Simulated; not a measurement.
# Pd3Y6, r2SCAN: a self-consistent calculation at fixed positions

Program: an electronic-structure code (development build), plane waves with its own PAW datasets. The system is an isolated atom, molecule or cluster in a periodic box.

## Input

Lengths are in Å, energies in eV and positions fractional. Keys for the starting density, mixing and convergence are left out.

```yaml
crystal:
  lattice:
    - [16.679169, 0.0, 0.0]
    - [0.0, 15.773196, 0.0]
    - [0.0, 0.0, 15.02165]
  atoms:
    - { symbol: Pd, position: [0.542749078, 0.516054522, 0.481262457], spin: 1 }
    - { symbol: "Y", position: [0.498014742, 0.674858449, 0.582524625] }
    - { symbol: "Y", position: [0.380227244, 0.53134657, 0.402443529] }
    - { symbol: "Y", position: [0.481284217, 0.342618573, 0.484352245] }
    - { symbol: "Y", position: [0.60211912, 0.478936683, 0.658591333] }
    - { symbol: "Y", position: [0.589186609, 0.635307005, 0.341408667] }
    - { symbol: "Y", position: [0.692519369, 0.440595603, 0.423844886] }
    - { symbol: Pd, position: [0.645578032, 0.325141551, 0.561838508], spin: 1 }
    - { symbol: Pd, position: [0.307480631, 0.385860523, 0.487155097], spin: 1 }
kpoints:
  mp_grid: { grid: [1, 1, 1], shift: [0.0, 0.0, 0.0] }
magnetization:
  spin_polarized: true
scf:
  occupations: { method: fermi_dirac }
hamiltonian:
  pseudopotentials: { kind: paw }
  xc: r2scan
basis:
  ecutwfc: 500
```

## Result

- Free energy: -44102.6205 eV per cell, -4900.2912 eV per atom (its zero depends on the PAW datasets)
- Energy extrapolated to zero smearing: -44102.4947 eV per cell
- Valence electrons: 120
- k-points at the start of the run: 1
- Spin: collinear
- Total spin moment of the cell: about 5.9 μB

Electrons near each atom are the smooth valence density's integral over a sphere (radii in Å: Pd 1.40, Y 1.40). The spheres may overlap, only waves up to 11 Å⁻¹ are summed, and the values aren't ionic charges. The spin moments are the program's own, from other spheres that don't overlap.

| Atom | Electrons | Spin moment, μB |
|---|---|---|
| Pd 1 | 17.31 | 0.04 |
| Y 2 | 8.70 | 0.50 |
| Y 3 | 8.68 | 0.15 |
| Y 4 | 8.68 | 0.14 |
| Y 5 | 8.71 | 0.27 |
| Y 6 | 8.70 | 0.40 |
| Y 7 | 8.71 | 0.23 |
| Pd 8 | 17.17 | 0.03 |
| Pd 9 | 17.13 | 0.01 |

Long-wave Fourier components of the smooth valence density, as its integral over the cell times exp(-iG·r), in electrons:

| h k l | d, Å | Re | Im |
|---|---|---|---|
| 1 0 0 | 16.679 | -84.4 | 15.4 |
| 0 1 0 | 15.773 | -87.5 | -20.5 |
| 0 0 1 | 15.022 | -101 | -3.44 |
| 1 1 0 | 11.460 | 63.0 | -3.79 |
| 1 -1 0 | 11.460 | 59.6 | -15.2 |
| 1 0 1 | 11.162 | 63.9 | -8.12 |
| 1 0 -1 | 11.162 | 76.6 | -9.77 |
| 0 1 1 | 10.878 | 80.0 | 28.4 |
| 0 1 -1 | 10.878 | 66.3 | 17.4 |
| 1 1 1 | 9.111 | -52.5 | 1.02 |
| 1 1 -1 | 9.111 | -52.3 | -8.65 |
| 1 -1 1 | 9.111 | -39.9 | 3.55 |
| 1 -1 -1 | 9.111 | -58.3 | 23.1 |
| 2 0 0 | 8.340 | 16.9 | -26.2 |

This state isn't known to be the ground state.
